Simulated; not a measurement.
# Ga2Na2P4K4, r2SCAN: a self-consistent calculation at fixed positions

Program: an electronic-structure code (development build), plane waves with its own PAW datasets. The cell is strained, with displaced atoms. It was generated, and needn't be a real material.

## Input

Lengths are in Å, energies in eV and positions fractional. Keys for the starting density, mixing and convergence are left out.

```yaml
crystal:
  lattice:
    - [-0.019055, 0.091025, 6.558677]
    - [6.578851, 0.113489, -0.019686]
    - [3.423288, 7.42529, -3.186155]
  atoms:
    - { symbol: Ga, position: [0.750329, 0.53995, 0.026949] }
    - { symbol: Ga, position: [0.25215, 0.485935, 0.978976] }
    - { symbol: Na, position: [0.260628, 0.988609, 0.986505] }
    - { symbol: Na, position: [0.749693, 0.986467, 0.000934] }
    - { symbol: P, position: [0.562073, 0.641076, 0.204016] }
    - { symbol: P, position: [0.391717, 0.380609, 0.812934] }
    - { symbol: P, position: [0.894868, 0.771916, 0.8155] }
    - { symbol: P, position: [0.07851, 0.235472, 0.166721] }
    - { symbol: K, position: [0.805546, 0.39238, 0.634423] }
    - { symbol: K, position: [0.186397, 0.557942, 0.371244] }
    - { symbol: K, position: [0.688525, 0.049513, 0.36261] }
    - { symbol: K, position: [0.274969, 0.947132, 0.60534] }
kpoints:
  mp_grid: { grid: [3, 3, 3], shift: [0.0, 0.5, 0.5] }
magnetization:
  spin_polarized: false
scf:
  occupations: { method: cold, width: 0.0133 }
  lower_state_search: "off"
hamiltonian:
  pseudopotentials: { kind: paw }
  xc: r2scan
basis:
  ecutwfc: 500
```

## Result

- Free energy: -19770.0499 eV per cell, -1647.5042 eV per atom (its zero depends on the PAW datasets)
- Energy extrapolated to zero smearing: -19770.0499 eV per cell
- Valence electrons: 100
- k-points at the start of the run: 14
- Spin: not polarised

Electrons near each atom are the smooth valence density's integral over a sphere (radii in Å: Ga 1.40, Na 1.40, P 1.39, K 1.40). The spheres may overlap, only waves up to 11 Å⁻¹ are summed, and the values aren't ionic charges.

| Atom | Electrons |
|---|---|
| Ga 1 | 11.95 |
| Ga 2 | 12.07 |
| Na 3 | 8.41 |
| Na 4 | 8.34 |
| P 5 | 4.38 |
| P 6 | 4.45 |
| P 7 | 4.44 |
| P 8 | 4.44 |
| K 9 | 7.84 |
| K 10 | 7.85 |
| K 11 | 7.83 |
| K 12 | 7.83 |

Long-wave Fourier components of the smooth valence density, as the integral over the cell of the density times exp(-iG·r), in electrons:

| h k l | d, Å | Re | Im |
|---|---|---|---|
| 0 0 1 | 7.409 | 25.5 | -0.68 |
| 0 1 1 | 6.088 | -8.28 | 3.84 |
| 1 0 0 | 6.059 | 0.66 | -0.73 |
| 0 1 0 | 5.936 | -9.95 | 1.60 |
| 1 0 -1 | 5.935 | -4.48 | -0.84 |
| 1 -1 -1 | 4.659 | 2.11 | 0.65 |
| 1 1 0 | 4.628 | -3.15 | 0.64 |
| 0 1 2 | 4.016 | -3.59 | 3.32 |
| 1 1 1 | 4.005 | -1.75 | 3.01 |
| 1 0 1 | 3.999 | 2.46 | 2.14 |
| 1 -1 -2 | 3.951 | 14.6 | -2.19 |
| 1 -1 0 | 3.936 | -3.85 | 2.50 |
| 1 0 -2 | 3.893 | -6.64 | -1.21 |
| 0 1 -1 | 3.886 | -8.38 | 2.49 |

This state isn't known to be the ground state.
